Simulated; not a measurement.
# Ba2MnTeO6, a composed functional: a self-consistent calculation at fixed positions

Program: an electronic-structure code (development build), plane waves with its own PAW datasets. The cell matches entry 4003663 of the Crystallography Open Database, at 1.041 times its volume per atom.

## Input

Lengths are in Å, energies in eV and positions fractional. Keys for the starting density, mixing and convergence are left out.

```yaml
crystal:
  lattice:
    - [0.0, 4.15882142, 4.15882142]
    - [4.15882142, 0.0, 4.15882142]
    - [4.15882142, 4.15882142, 0.0]
  atoms:
    - { symbol: Ba, position: [0.25, 0.25, 0.25] }
    - { symbol: Ba, position: [0.75, 0.75, 0.75] }
    - { symbol: Mn, position: [0.0, 0.0, 0.0] }
    - { symbol: Te, position: [0.5, 0.5, 0.5] }
    - { symbol: O, position: [0.73545, 0.26455, 0.26455] }
    - { symbol: O, position: [0.26455, 0.73545, 0.26455] }
    - { symbol: O, position: [0.26455, 0.73545, 0.73545] }
    - { symbol: O, position: [0.73545, 0.26455, 0.73545] }
    - { symbol: O, position: [0.26455, 0.26455, 0.73545] }
    - { symbol: O, position: [0.73545, 0.73545, 0.26455] }
kpoints:
  mp_grid: { grid: [4, 4, 4], shift: [0.0, 0.0, 0.0] }
magnetization:
  spin_polarized: false
scf:
  occupations: { method: fermi_dirac }
  lower_state_search: "off"
hamiltonian:
  pseudopotentials: { kind: paw }
  xc: { exchange: { pbe: 0.83, rpbe: 0.17 }, correlation: lyp }
basis:
  ecutwfc: 420
```

## Result

- Free energy: -26183.1071 eV per cell, -2618.3107 eV per atom (its zero depends on the PAW datasets)
- Energy extrapolated to zero smearing: -26182.9119 eV per cell
- Valence electrons: 87
- k-points at the start of the run: 8
- Spin: not polarised

Electrons near each atom are the smooth valence density's integral over a sphere (radii in Å: Ba 1.40, Mn 1.40, Te 1.40, O 0.95). The spheres may overlap, only waves up to 11 Å⁻¹ are summed, and the values aren't ionic charges.

| Atom | Electrons |
|---|---|
| Ba 1 | 7.37 |
| Ba 2 | 7.37 |
| Mn 3 | 14.15 |
| Te 4 | 15.08 |
| O 5 | 5.71 |
| O 6 | 5.71 |
| O 7 | 5.71 |
| O 8 | 5.71 |
| O 9 | 5.71 |
| O 10 | 5.71 |

Long-wave Fourier components of the smooth valence density, as its integral over the cell times exp(-iG·r), in electrons:

| h k l | d, Å | Re | Im |
|---|---|---|---|
| 0 0 1 | 4.802 | -2.63 | 0.00 |
| 0 1 0 | 4.802 | -2.63 | 0.00 |
| 1 0 0 | 4.802 | -2.63 | 0.00 |
| 1 1 1 | 4.802 | -2.63 | 0.00 |
| 0 1 1 | 4.159 | 23.2 | 0.00 |
| 1 0 1 | 4.159 | 23.2 | 0.00 |
| 1 1 0 | 4.159 | 23.2 | 0.00 |
| 1 2 1 | 2.941 | 17.1 | 0.00 |
| 2 1 1 | 2.941 | 17.1 | 0.00 |
| 0 1 -1 | 2.941 | 17.1 | 0.00 |
| 1 0 -1 | 2.941 | 17.1 | 0.00 |
| 1 1 2 | 2.941 | 17.1 | 0.00 |
| 1 -1 0 | 2.941 | 17.1 | 0.00 |
| 0 1 2 | 2.508 | 2.11 | 0.00 |

This state isn't known to be the ground state.
